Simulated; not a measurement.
# Nb4Se8Ga, r2SCAN: a self-consistent calculation at fixed positions

Program: an electronic-structure code (development build), plane waves with its own PAW datasets. The cell is disordered. It was generated, and needn't be a real material.

## Input

Lengths are in Å, energies in eV and positions fractional. Keys for the starting density, mixing and convergence are left out.

```yaml
crystal:
  lattice:
    - [7.649467, 0.277681, 0.578513]
    - [-0.662143, 6.541499, 1.624444]
    - [-1.627818, 0.07592, 6.298508]
  atoms:
    - { symbol: Nb, position: [0.113985, 0.317278, 0.491991] }
    - { symbol: Nb, position: [0.269273, 0.852494, 0.73009] }
    - { symbol: Nb, position: [0.519752, 0.54518, 0.588882] }
    - { symbol: Nb, position: [0.857615, 0.24086, 0.865477] }
    - { symbol: Se, position: [0.995396, 0.936929, 0.292298] }
    - { symbol: Se, position: [0.235635, 0.702979, 0.199509] }
    - { symbol: Se, position: [0.482469, 0.155915, 0.935653] }
    - { symbol: Se, position: [0.887381, 0.722969, 0.668338] }
    - { symbol: Se, position: [0.795513, 0.58822, 0.302945] }
    - { symbol: Se, position: [0.739344, 0.144451, 0.395675] }
    - { symbol: Se, position: [0.377932, 0.114435, 0.320198] }
    - { symbol: Se, position: [0.224823, 0.408097, 0.956191] }
    - { symbol: Ga, position: [0.664805, 0.83167, 0.903662] }
kpoints:
  mp_grid: { grid: [3, 3, 3], shift: [0.0, 0.0, 0.5] }
magnetization:
  spin_polarized: false
scf:
  occupations: { method: methfessel_paxton, width: 0.0203 }
  lower_state_search: "off"
hamiltonian:
  pseudopotentials: { kind: paw }
  xc: r2scan
basis:
  ecutwfc: 500
```

## Result

- Free energy: -65862.8600 eV per cell, -5066.3738 eV per atom (its zero depends on the PAW datasets)
- Energy extrapolated to zero smearing: -65862.8600 eV per cell
- Valence electrons: 193
- k-points at the start of the run: 14
- Spin: not polarised

Electrons near each atom are the smooth valence density's integral over a sphere (radii in Å: Nb 1.40, Se 1.40, Ga 1.40). The spheres may overlap, only waves up to 11 Å⁻¹ are summed, and the values aren't ionic charges.

| Atom | Electrons |
|---|---|
| Nb 1 | 10.83 |
| Nb 2 | 10.87 |
| Nb 3 | 10.83 |
| Nb 4 | 10.84 |
| Se 5 | 14.89 |
| Se 6 | 14.88 |
| Se 7 | 14.93 |
| Se 8 | 14.92 |
| Se 9 | 14.91 |
| Se 10 | 14.82 |
| Se 11 | 14.89 |
| Se 12 | 14.86 |
| Ga 13 | 11.80 |

Long-wave Fourier components of the smooth valence density, as its integral over the cell times exp(-iG·r), in electrons:

| h k l | d, Å | Re | Im |
|---|---|---|---|
| 1 0 0 | 7.556 | 4.42 | -0.43 |
| 0 1 0 | 6.525 | 8.14 | 1.59 |
| 0 0 1 | 6.176 | -6.08 | -10.0 |
| 1 0 -1 | 5.240 | -8.25 | -4.83 |
| 0 1 1 | 5.229 | -1.95 | -13.8 |
| 1 1 0 | 4.946 | -12.9 | 18.5 |
| 1 -1 0 | 4.932 | -0.97 | -10.2 |
| 1 -1 -1 | 4.617 | 3.30 | 10.4 |
| 1 0 1 | 4.427 | -20.4 | -23.3 |
| 1 1 1 | 4.040 | -8.36 | 2.80 |
| 0 1 -1 | 3.990 | 3.85 | 4.81 |
| 2 0 0 | 3.778 | -25.3 | 17.9 |
| 1 1 -1 | 3.703 | -16.4 | 25.2 |
| 2 0 -1 | 3.499 | -9.02 | -18.5 |

This state isn't known to be the ground state.
